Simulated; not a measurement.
# PrO2, PBEsol with spin-orbit coupling: a self-consistent calculation at fixed positions

Program: an electronic-structure code (development build), plane waves with its own PAW datasets. The cell is strained, with displaced atoms. It was generated, and needn't be a real material.

## Input

Lengths are in Å, energies in eV and positions fractional. Keys for the starting density, mixing and convergence are left out.

```yaml
crystal:
  lattice:
    - [0.018838, 2.685117, 2.672859]
    - [2.733354, 0.013278, 2.678419]
    - [2.751415, 2.708738, -0.004783]
  atoms:
    - { symbol: Pr, position: [0.983284, 0.011314, 0.006583], spin: 2, spin_axis: [0.71261, 0.70156, -0.00124] }
    - { symbol: O, position: [0.277908, 0.191374, 0.324202] }
    - { symbol: O, position: [0.687773, 0.717657, 0.764226] }
kpoints:
  mp_grid: { grid: [6, 6, 6], shift: [0.5, 0.5, 0.5] }
magnetization:
  noncollinear: true
  spin_orbit: true
scf:
  occupations: { method: gaussian, width: 0.2068 }
hamiltonian:
  pseudopotentials: { kind: paw_fr }
  xc: pbesol
basis:
  ecutwfc: 420
```

## Result

- Free energy: -7973.8804 eV per cell, -2657.9601 eV per atom (its zero depends on the PAW datasets)
- Energy extrapolated to zero smearing: -7973.8191 eV per cell
- Valence electrons: 25
- k-points at the start of the run: 216
- Spin: spinor wavefunctions
- Total spin moment of the cell: about (0.7, -0.2, -0.5) μB

Electrons near each atom are the smooth valence density's integral over a sphere (radii in Å: Pr 1.40, O 0.95). The spheres may overlap, only waves up to 11 Å⁻¹ are summed, and the values aren't ionic charges. The spin moments are the program's own, under a smooth weight round each atom that overlaps its neighbours', so an atom can show some of a neighbour's spin and they needn't add up to the total.

| Atom | Electrons | Spin moment (x, y, z), μB |
|---|---|---|
| Pr 1 | 10.69 | 0.80, -0.19, -0.57 |
| O 2 | 5.68 | -0.03, 0.01, 0.02 |
| O 3 | 5.68 | -0.03, 0.01, 0.02 |

Long-wave Fourier components of the smooth valence density, as its integral over the cell times exp(-iG·r), in electrons:

| h k l | d, Å | Re | Im |
|---|---|---|---|
| 0 0 1 | 3.136 | 4.27 | 0.22 |
| 1 1 1 | 3.128 | 9.41 | 0.36 |
| 0 1 0 | 3.108 | 6.58 | -0.19 |
| 1 0 0 | 3.099 | 3.27 | 0.34 |
| 0 1 1 | 2.733 | -3.61 | -0.61 |
| 1 0 1 | 2.690 | -2.66 | 1.57 |
| 1 1 0 | 2.678 | -2.86 | -2.98 |
| 1 1 2 | 1.930 | 6.80 | -0.88 |
| 1 2 1 | 1.913 | 6.93 | 1.94 |
| 1 0 -1 | 1.912 | 7.17 | 2.41 |
| 1 -1 0 | 1.904 | 7.09 | -0.59 |
| 0 1 -1 | 1.902 | 6.52 | 2.83 |
| 2 1 1 | 1.894 | 6.17 | 1.15 |
| 0 1 2 | 1.649 | 2.20 | -0.49 |

This state isn't known to be the ground state. An open f shell has many self-consistent states, and a run often ends in a higher one.
